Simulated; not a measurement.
# NaZn4As3, a composed functional: a self-consistent calculation at fixed positions

Program: an electronic-structure code (development build), plane waves with its own PAW datasets. The cell is strained, with displaced atoms. It was generated, and needn't be a real material.

## Input

Lengths are in Å, energies in eV and positions fractional. Keys for the starting density, mixing and convergence are left out.

```yaml
crystal:
  lattice:
    - [2.143538, 3.682721, -0.061532]
    - [-1.999353, 3.599476, -0.081786]
    - [0.005148, -2.644776, 10.83852]
  atoms:
    - { symbol: Na, position: [0.481327, 0.502034, 0.492857] }
    - { symbol: Zn, position: [0.087449, 0.106567, 0.276179] }
    - { symbol: Zn, position: [0.904554, 0.925757, 0.725431] }
    - { symbol: Zn, position: [0.293196, 0.315367, 0.898817] }
    - { symbol: Zn, position: [0.703126, 0.674899, 0.098944] }
    - { symbol: As, position: [0.245891, 0.214906, 0.680159] }
    - { symbol: As, position: [0.759912, 0.765131, 0.323144] }
    - { symbol: As, position: [0.024453, 0.993293, 0.995336] }
kpoints:
  mp_grid: { grid: [3, 3, 1], shift: [0, 0, 0] }
magnetization:
  spin_polarized: false
scf:
  occupations: { method: fermi_dirac }
hamiltonian:
  pseudopotentials: { kind: paw }
  xc: { preset: r2scan0, exx: 0.05 }
basis:
  ecutwfc: 500
```

## Result

The hybrid ran on the mesh above. Its free energy and density were then corrected to a 5×5×2 mesh, by adding the change that an r2SCAN run showed between the two meshes.

- Free energy: -29385.8604 eV per cell, -3673.2325 eV per atom (its zero depends on the PAW datasets)
- Valence electrons: 102
- k-points at the start of the run: 5
- Spin: not polarised

Electrons near each atom are the smooth valence density's integral over a sphere (radii in Å: Na 1.40, Zn 1.40, As 1.40). The spheres may overlap, only waves up to 11 Å⁻¹ are summed, and the values aren't ionic charges.

| Atom | Electrons |
|---|---|
| Na 1 | 8.25 |
| Zn 2 | 11.33 |
| Zn 3 | 11.31 |
| Zn 4 | 11.28 |
| Zn 5 | 11.22 |
| As 6 | 14.30 |
| As 7 | 14.32 |
| As 8 | 14.24 |

Long-wave Fourier components of the smooth valence density, as its integral over the cell times exp(-iG·r), in electrons:

| h k l | d, Å | Re | Im |
|---|---|---|---|
| 0 0 1 | 10.784 | 8.25 | 0.33 |
| 0 0 2 | 5.392 | -8.95 | 2.10 |
| 1 0 0 | 3.635 | 15.5 | -2.28 |
| 1 1 -1 | 3.630 | 21.0 | -2.95 |
| 0 0 3 | 3.595 | 28.9 | -0.91 |
| 1 0 -1 | 3.580 | -9.71 | -1.23 |
| 1 1 0 | 3.518 | -9.85 | -2.64 |
| 0 1 0 | 3.506 | 15.1 | -1.00 |
| 0 1 -1 | 3.477 | -11.8 | -2.90 |
| 1 1 -2 | 3.368 | 29.4 | 0.35 |
| 1 0 1 | 3.323 | 30.6 | -0.89 |
| 0 1 1 | 3.207 | 26.4 | 3.24 |
| 1 0 -2 | 3.201 | -14.8 | -2.95 |
| 0 1 -2 | 3.142 | -16.0 | 2.94 |

This state isn't known to be the ground state.
